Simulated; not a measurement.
# Sm2I2, r2SCAN with spin-orbit coupling: a self-consistent calculation at fixed positions

Program: an electronic-structure code (development build), plane waves with its own PAW datasets. The cell is a known structure type with other elements put in, at an estimated volume. It was generated, and needn't be a real material.

## Input

Lengths are in Å, energies in eV and positions fractional. Keys for the starting density, mixing and convergence are left out.

```yaml
crystal:
  lattice:
    - [0.0, 3.070235, 3.070235]
    - [3.070235, 0.0, 3.070235]
    - [6.14047, 6.14047, 0.0]
  atoms:
    - { symbol: Sm, position: [0.0, 0.0, 0.0], spin: 5, spin_axis: [0.70711, 0.70711, 0.0] }
    - { symbol: Sm, position: [0.0, 0.0, 0.5], spin: -5, spin_axis: [0.70711, 0.70711, 0.0] }
    - { symbol: I, position: [0.5, 0.5, 0.25] }
    - { symbol: I, position: [0.5, 0.5, 0.75] }
kpoints:
  mp_grid: { grid: [5, 5, 3], shift: [0.0, 0.0, 0.5] }
magnetization:
  noncollinear: true
  spin_orbit: true
scf:
  occupations: { method: fermi_dirac }
hamiltonian:
  pseudopotentials: { kind: paw_fr }
  xc: r2scan
basis:
  ecutwfc: 500
```

## Result

- Free energy: -31518.2077 eV per cell, -7879.5519 eV per atom (its zero depends on the PAW datasets)
- Energy extrapolated to zero smearing: -31518.1379 eV per cell
- Valence electrons: 66
- k-points at the start of the run: 24
- Spin: spinor wavefunctions
- Total spin moment of the cell: about (0.0, 0.0, 0.0) μB

Electrons near each atom are the smooth valence density's integral over a sphere (radii in Å: Sm 1.40, I 1.40). The spheres may overlap, only waves up to 11 Å⁻¹ are summed, and the values aren't ionic charges. The spin moments are the program's own, under a smooth weight round each atom that overlaps its neighbours', so an atom can show some of a neighbour's spin and they needn't add up to the total.

| Atom | Electrons | Spin moment (x, y, z), μB |
|---|---|---|
| Sm 1 | 13.94 | 3.88, 3.88, 0.00 |
| Sm 2 | 13.94 | -3.88, -3.88, 0.00 |
| I 3 | 15.29 | 0.00, 0.00, 0.00 |
| I 4 | 15.29 | 0.00, 0.00, 0.00 |

Long-wave Fourier components of the smooth valence density, as its integral over the cell times exp(-iG·r), in electrons:

| h k l | d, Å | Re | Im |
|---|---|---|---|
| 0 0 2 | 3.545 | -2.72 | 0.00 |
| 0 1 0 | 3.545 | -2.70 | 0.00 |
| 1 0 0 | 3.545 | -2.70 | 0.00 |
| 1 1 2 | 3.545 | -2.70 | 0.00 |
| 0 1 2 | 3.070 | 38.5 | 0.00 |
| 1 0 2 | 3.070 | 38.5 | 0.00 |
| 1 1 0 | 3.070 | 38.6 | 0.00 |
| 0 1 -2 | 2.171 | 26.4 | 0.00 |
| 1 0 -2 | 2.171 | 26.4 | 0.00 |
| 1 1 4 | 2.171 | 26.3 | 0.00 |
| 1 2 2 | 2.171 | 26.4 | 0.00 |
| 1 -1 0 | 2.171 | 26.4 | 0.00 |
| 2 1 2 | 2.171 | 26.4 | 0.00 |
| 0 1 4 | 1.851 | -2.55 | 0.00 |

A later search on this cell and these settings reached a lower state, so the state above isn't the ground state. An open f shell has many self-consistent states, and a run often ends in a higher one.
